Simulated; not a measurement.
# Be2Cl6, PBEsol: a self-consistent calculation at fixed positions

Program: an electronic-structure code (development build), plane waves with its own PAW datasets. The cell is a known structure type with other elements put in, at an estimated volume. It was generated, and needn't be a real material.

## Input

Lengths are in Å, energies in eV and positions fractional. Keys for the starting density, mixing and convergence are left out.

```yaml
crystal:
  lattice:
    - [3.204528, 5.531909, 0.0]
    - [3.204528, -5.531909, 0.0]
    - [2.118521, 0.0, -5.562127]
  atoms:
    - { symbol: Be, position: [0.1662, 0.8338, 0.0] }
    - { symbol: Be, position: [0.8338, 0.1662, 0.0] }
    - { symbol: Cl, position: [0.2199, 0.2199, 0.7525] }
    - { symbol: Cl, position: [0.7801, 0.7801, 0.2475] }
    - { symbol: Cl, position: [0.4187, 0.0635, 0.2463] }
    - { symbol: Cl, position: [0.9365, 0.5813, 0.7537] }
    - { symbol: Cl, position: [0.5813, 0.9365, 0.7537] }
    - { symbol: Cl, position: [0.0635, 0.4187, 0.2463] }
kpoints:
  mp_grid: { grid: [4, 4, 3], shift: [0.5, 0.5, 0.0] }
magnetization:
  spin_polarized: false
scf:
  occupations: { method: methfessel_paxton, width: 0.0913 }
  lower_state_search: "off"
hamiltonian:
  pseudopotentials: { kind: paw }
  xc: pbesol
basis:
  ecutwfc: 420
```

## Result

- Free energy: -6548.8159 eV per cell, -818.6020 eV per atom (its zero depends on the PAW datasets)
- Energy extrapolated to zero smearing: -6548.8146 eV per cell
- Valence electrons: 46
- k-points at the start of the run: 16
- Spin: not polarised

Electrons near each atom are the smooth valence density's integral over a sphere (radii in Å: Be 1.31, Cl 1.28). The spheres may overlap, only waves up to 11 Å⁻¹ are summed, and the values aren't ionic charges.

| Atom | Electrons |
|---|---|
| Be 1 | 1.24 |
| Be 2 | 1.24 |
| Cl 3 | 6.03 |
| Cl 4 | 6.03 |
| Cl 5 | 6.02 |
| Cl 6 | 6.02 |
| Cl 7 | 6.02 |
| Cl 8 | 6.02 |

Long-wave Fourier components of the smooth valence density, as its integral over the cell times exp(-iG·r), in electrons:

| h k l | d, Å | Re | Im |
|---|---|---|---|
| 0 0 1 | 5.562 | 3.06 | 0.00 |
| 1 -1 0 | 5.532 | -3.67 | 0.00 |
| 0 1 0 | 5.267 | 3.70 | 0.00 |
| 1 0 0 | 5.267 | 3.70 | 0.00 |
| 0 1 1 | 4.613 | 2.04 | 0.00 |
| 1 0 1 | 4.613 | 2.04 | 0.00 |
| 1 -1 1 | 3.922 | -0.79 | 0.00 |
| 1 -1 -1 | 3.922 | -0.79 | 0.00 |
| 0 1 -1 | 3.338 | -0.31 | 0.00 |
| 1 0 -1 | 3.338 | -0.31 | 0.00 |
| 1 1 1 | 3.145 | 1.36 | 0.00 |
| 1 -2 0 | 3.140 | -0.15 | 0.00 |
| 2 -1 0 | 3.140 | -0.15 | 0.00 |
| 1 1 0 | 2.995 | -19.3 | 0.00 |

This state isn't known to be the ground state.
